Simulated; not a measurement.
# Zn4O4, PBEsol: a self-consistent calculation at fixed positions

Program: an electronic-structure code (development build), plane waves with its own PAW datasets. The cell is strained, with displaced atoms. It was generated, and needn't be a real material.

## Input

Lengths are in Å, energies in eV and positions fractional. Keys for the starting density, mixing and convergence are left out.

```yaml
crystal:
  lattice:
    - [4.885255, 2.859785, -0.006823]
    - [-1.677703, 2.945148, 0.040176]
    - [3.243817, 0.009924, 5.146053]
  atoms:
    - { symbol: Zn, position: [0.344404, 0.998617, 0.998534] }
    - { symbol: Zn, position: [0.83783, 0.497778, 0.991768] }
    - { symbol: Zn, position: [0.417004, 0.259327, 0.507645] }
    - { symbol: Zn, position: [0.91211, 0.756368, 0.501875] }
    - { symbol: O, position: [0.172846, 0.18016, 0.336771] }
    - { symbol: O, position: [0.675533, 0.669649, 0.342204] }
    - { symbol: O, position: [0.251756, 0.413609, 0.839709] }
    - { symbol: O, position: [0.745395, 0.901407, 0.833149] }
kpoints:
  mp_grid: { grid: [4, 6, 4], shift: [0.5, 0.5, 0.0] }
magnetization:
  spin_polarized: false
scf:
  occupations: { method: fermi_dirac }
  lower_state_search: "off"
hamiltonian:
  pseudopotentials: { kind: paw }
  xc: pbesol
basis:
  ecutwfc: 420
```

## Result

- Free energy: -15366.9307 eV per cell, -1920.8663 eV per atom (its zero depends on the PAW datasets)
- Energy extrapolated to zero smearing: -15366.9306 eV per cell
- Valence electrons: 72
- k-points at the start of the run: 48
- Spin: not polarised

Electrons near each atom are the smooth valence density's integral over a sphere (radii in Å: Zn 1.40, O 0.95). The spheres may overlap, only waves up to 11 Å⁻¹ are summed, and the values aren't ionic charges.

| Atom | Electrons |
|---|---|
| Zn 1 | 11.99 |
| Zn 2 | 11.74 |
| Zn 3 | 12.00 |
| Zn 4 | 12.10 |
| O 5 | 5.69 |
| O 6 | 5.68 |
| O 7 | 5.73 |
| O 8 | 5.74 |

Long-wave Fourier components of the smooth valence density, as its integral over the cell times exp(-iG·r), in electrons:

| h k l | d, Å | Re | Im |
|---|---|---|---|
| 0 0 1 | 5.168 | -0.20 | 1.33 |
| 1 0 0 | 4.970 | -0.65 | 0.52 |
| 1 0 1 | 4.959 | -0.65 | -0.83 |
| 0 1 0 | 3.243 | -0.64 | 0.12 |
| 0 1 -1 | 3.197 | 0.33 | 0.24 |
| 1 0 -1 | 2.947 | 0.05 | -0.01 |
| 1 0 2 | 2.940 | -1.35 | 1.03 |
| 1 1 0 | 2.923 | -26.7 | 0.76 |
| 1 -1 1 | 2.892 | -25.9 | 0.44 |
| 2 0 1 | 2.830 | -22.9 | 1.06 |
| 0 0 2 | 2.584 | 23.6 | 14.4 |
| 1 1 1 | 2.566 | -12.0 | -20.0 |
| 1 -1 0 | 2.548 | 12.2 | -18.8 |
| 1 1 -1 | 2.523 | 10.2 | -19.2 |

This state isn't known to be the ground state.
